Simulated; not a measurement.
# C4Mo8, PBE: a self-consistent calculation at fixed positions

Program: an electronic-structure code (development build), plane waves with its own PAW datasets. The cell matches entry 1539795 of the Crystallography Open Database, at 1.037 times its volume per atom.

## Input

Lengths are in Å, energies in eV and positions fractional. Keys for the starting density, mixing and convergence are left out.

```yaml
crystal:
  lattice:
    - [4.792275, 0.0, 0.0]
    - [0.0, 6.097879, 0.0]
    - [0.0, 0.0, 5.27302]
  atoms:
    - { symbol: C, position: [0.0, 0.375, 0.25] }
    - { symbol: C, position: [0.5, 0.125, 0.75] }
    - { symbol: C, position: [0.0, 0.625, 0.75] }
    - { symbol: C, position: [0.5, 0.875, 0.25] }
    - { symbol: Mo, position: [0.245, 0.125, 0.083] }
    - { symbol: Mo, position: [0.255, 0.375, 0.583] }
    - { symbol: Mo, position: [0.745, 0.375, 0.917] }
    - { symbol: Mo, position: [0.755, 0.125, 0.417] }
    - { symbol: Mo, position: [0.755, 0.875, 0.917] }
    - { symbol: Mo, position: [0.745, 0.625, 0.417] }
    - { symbol: Mo, position: [0.255, 0.625, 0.083] }
    - { symbol: Mo, position: [0.245, 0.875, 0.583] }
kpoints:
  mp_grid: { grid: [4, 3, 4], shift: [0.0, 0.5, 0.0] }
magnetization:
  spin_polarized: false
scf:
  occupations: { method: fermi_dirac }
  lower_state_search: "off"
hamiltonian:
  pseudopotentials: { kind: paw }
  xc: pbe
basis:
  ecutwfc: 420
```

## Result

- Free energy: -40653.5933 eV per cell, -3387.7994 eV per atom (its zero depends on the PAW datasets)
- Energy extrapolated to zero smearing: -40653.4703 eV per cell
- Valence electrons: 128
- k-points at the start of the run: 18
- Spin: not polarised

Electrons near each atom are the smooth valence density's integral over a sphere (radii in Å: C 1.06, Mo 1.40). The spheres may overlap, only waves up to 11 Å⁻¹ are summed, and the values aren't ionic charges.

| Atom | Electrons |
|---|---|
| C 1 | 4.16 |
| C 2 | 4.16 |
| C 3 | 4.16 |
| C 4 | 4.16 |
| Mo 5 | 12.89 |
| Mo 6 | 12.89 |
| Mo 7 | 12.89 |
| Mo 8 | 12.89 |
| Mo 9 | 12.89 |
| Mo 10 | 12.89 |
| Mo 11 | 12.89 |
| Mo 12 | 12.89 |

Long-wave Fourier components of the smooth valence density, as its integral over the cell times exp(-iG·r), in electrons:

| h k l | d, Å | Re | Im |
|---|---|---|---|
| 1 1 0 | 3.768 | -6.22 | 0.00 |
| 1 -1 0 | 3.768 | -6.22 | 0.00 |
| 1 1 1 | 3.066 | -7.36 | 0.00 |
| 1 1 -1 | 3.066 | 7.36 | 0.00 |
| 1 -1 1 | 3.066 | 7.36 | 0.00 |
| 1 -1 -1 | 3.066 | -7.36 | 0.00 |
| 0 2 1 | 2.639 | -18.2 | 0.00 |
| 0 2 -1 | 2.639 | 18.2 | 0.00 |
| 0 0 2 | 2.636 | 18.5 | 0.00 |
| 2 0 0 | 2.396 | -39.1 | 0.00 |
| 1 2 1 | 2.312 | -38.1 | 0.00 |
| 1 2 -1 | 2.312 | -38.1 | 0.00 |
| 1 -2 1 | 2.312 | 38.1 | 0.00 |
| 1 -2 -1 | 2.312 | 38.1 | 0.00 |

This state isn't known to be the ground state.
